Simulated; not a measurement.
# SbScCo, RPBE +U with spin-orbit coupling: a self-consistent calculation at fixed positions

Program: an electronic-structure code (development build), plane waves with its own PAW datasets. The cell is a known structure type with other elements put in, at an estimated volume. It was generated, and needn't be a real material.

## Input

Lengths are in Å, energies in eV and positions fractional. Keys for the starting density, mixing and convergence are left out.

```yaml
crystal:
  lattice:
    - [0.0, 3.002218, 3.002218]
    - [3.002218, 0.0, 3.002218]
    - [3.002218, 3.002218, 0.0]
  atoms:
    - { symbol: Sb, position: [0.0, 0.0, 0.0] }
    - { symbol: Sc, position: [0.5, 0.5, 0.5] }
    - { symbol: Co, position: [0.25, 0.25, 0.25] }
kpoints:
  mp_grid: { grid: [5, 5, 5], shift: [0.0, 0.0, 0.0] }
magnetization:
  noncollinear: true
  spin_orbit: true
scf:
  occupations: { method: cold, width: 0.0215 }
hamiltonian:
  pseudopotentials: { kind: paw_fr }
  xc: rpbe
  hubbard:
    projectors: all-electron-ortho-atomic
    sites: [{ species: Co, l: d, u_eff: 5.79 }]
basis:
  ecutwfc: 420
```

## Result

- Free energy: -13764.5390 eV per cell, -4588.1797 eV per atom (its zero depends on the PAW datasets)
- Energy extrapolated to zero smearing: -13764.5390 eV per cell
- Valence electrons: 43
- k-points at the start of the run: 10
- Spin: spinor wavefunctions, with every site's spin moment under 0.01 μB

Electrons near each atom are the smooth valence density's integral over a sphere (radii in Å: Sb 1.40, Sc 1.40, Co 1.39). The spheres may overlap, only waves up to 11 Å⁻¹ are summed, and the values aren't ionic charges.

| Atom | Electrons |
|---|---|
| Sb 1 | 13.39 |
| Sc 2 | 9.74 |
| Co 3 | 17.18 |

Eigenvalues of the Hubbard occupation matrices (spin and orbital together):

- Co 3 3d: 0.81 0.81 0.82 0.82 0.82 0.82 0.85 0.85 0.85 0.85

Long-wave Fourier components of the smooth valence density, as its integral over the cell times exp(-iG·r), in electrons:

| h k l | d, Å | Re | Im |
|---|---|---|---|
| 0 0 1 | 3.467 | 2.85 | -13.7 |
| 0 1 0 | 3.467 | 2.85 | -13.7 |
| 1 0 0 | 3.467 | 2.85 | -13.7 |
| 1 1 1 | 3.467 | 2.85 | 13.7 |
| 0 1 1 | 3.002 | 2.44 | 0.00 |
| 1 0 1 | 3.002 | 2.44 | 0.00 |
| 1 1 0 | 3.002 | 2.44 | 0.00 |
| 0 1 -1 | 2.123 | 20.8 | 0.00 |
| 1 0 -1 | 2.123 | 20.8 | 0.00 |
| 1 1 2 | 2.123 | 20.8 | 0.00 |
| 1 2 1 | 2.123 | 20.8 | 0.00 |
| 1 -1 0 | 2.123 | 20.8 | 0.00 |
| 2 1 1 | 2.123 | 20.8 | 0.00 |
| 0 1 2 | 1.810 | 1.63 | 8.71 |

A later search on this cell and these settings reached a lower state, so the state above isn't the ground state.
